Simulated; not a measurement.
# Zn2Al4O8, r2SCAN: a self-consistent calculation at fixed positions

Program: an electronic-structure code (development build), plane waves with its own PAW datasets. The cell matches entry 9006216 of the Crystallography Open Database, at 1.039 times its volume per atom.

## Input

Lengths are in Å, energies in eV and positions fractional. Keys for the starting density, mixing and convergence are left out.

```yaml
crystal:
  lattice:
    - [0.0, 4.09535701, 4.09535701]
    - [4.09535701, 0.0, 4.09535701]
    - [4.09535701, 4.09535701, 0.0]
  atoms:
    - { symbol: Zn, position: [0.125, 0.125, 0.125] }
    - { symbol: Zn, position: [0.875, 0.875, 0.875] }
    - { symbol: Al, position: [0.5, 0.5, 0.5] }
    - { symbol: Al, position: [0.0, 0.5, 0.5] }
    - { symbol: Al, position: [0.5, 0.5, 0.0] }
    - { symbol: Al, position: [0.5, 0.0, 0.5] }
    - { symbol: O, position: [0.26409, 0.26409, 0.26409] }
    - { symbol: O, position: [0.29227, 0.73591, 0.73591] }
    - { symbol: O, position: [0.26409, 0.26409, 0.70773] }
    - { symbol: O, position: [0.73591, 0.29227, 0.73591] }
    - { symbol: O, position: [0.70773, 0.26409, 0.26409] }
    - { symbol: O, position: [0.73591, 0.73591, 0.73591] }
    - { symbol: O, position: [0.26409, 0.70773, 0.26409] }
    - { symbol: O, position: [0.73591, 0.73591, 0.29227] }
kpoints:
  mp_grid: { grid: [4, 4, 4], shift: [0.0, 0.0, 0.0] }
magnetization:
  spin_polarized: false
scf:
  occupations: { method: methfessel_paxton, width: 0.0181 }
  lower_state_search: "off"
hamiltonian:
  pseudopotentials: { kind: paw }
  xc: r2scan
basis:
  ecutwfc: 500
```

## Result

- Free energy: -13381.2536 eV per cell, -955.8038 eV per atom (its zero depends on the PAW datasets)
- Energy extrapolated to zero smearing: -13381.2536 eV per cell
- Valence electrons: 84
- k-points at the start of the run: 8
- Spin: not polarised

Electrons near each atom are the smooth valence density's integral over a sphere (radii in Å: Zn 1.40, Al 1.40, O 0.95). The spheres may overlap, only waves up to 11 Å⁻¹ are summed, and the values aren't ionic charges.

| Atom | Electrons |
|---|---|
| Zn 1 | 11.77 |
| Zn 2 | 11.77 |
| Al 3 | 3.56 |
| Al 4 | 3.56 |
| Al 5 | 3.56 |
| Al 6 | 3.56 |
| O 7 | 5.87 |
| O 8 | 5.87 |
| O 9 | 5.87 |
| O 10 | 5.87 |
| O 11 | 5.87 |
| O 12 | 5.87 |
| O 13 | 5.87 |
| O 14 | 5.87 |

Long-wave Fourier components of the smooth valence density, as its integral over the cell times exp(-iG·r), in electrons:

| h k l | d, Å | Re | Im |
|---|---|---|---|
| 0 0 1 | 4.729 | 5.66 | 0.00 |
| 0 1 0 | 4.729 | 5.66 | 0.00 |
| 1 0 0 | 4.729 | 5.66 | 0.00 |
| 1 1 1 | 4.729 | -5.66 | 0.00 |
| 0 1 -1 | 2.896 | 17.6 | 0.00 |
| 1 0 -1 | 2.896 | 17.6 | 0.00 |
| 1 1 2 | 2.896 | -17.6 | 0.00 |
| 1 2 1 | 2.896 | -17.6 | 0.00 |
| 1 -1 0 | 2.896 | 17.6 | 0.00 |
| 2 1 1 | 2.896 | -17.6 | 0.00 |
| 0 1 2 | 2.470 | -9.44 | 0.00 |
| 0 2 1 | 2.470 | -9.44 | 0.00 |
| 1 0 2 | 2.470 | -9.44 | 0.00 |
| 1 1 -1 | 2.470 | 9.44 | 0.00 |

This state isn't known to be the ground state.
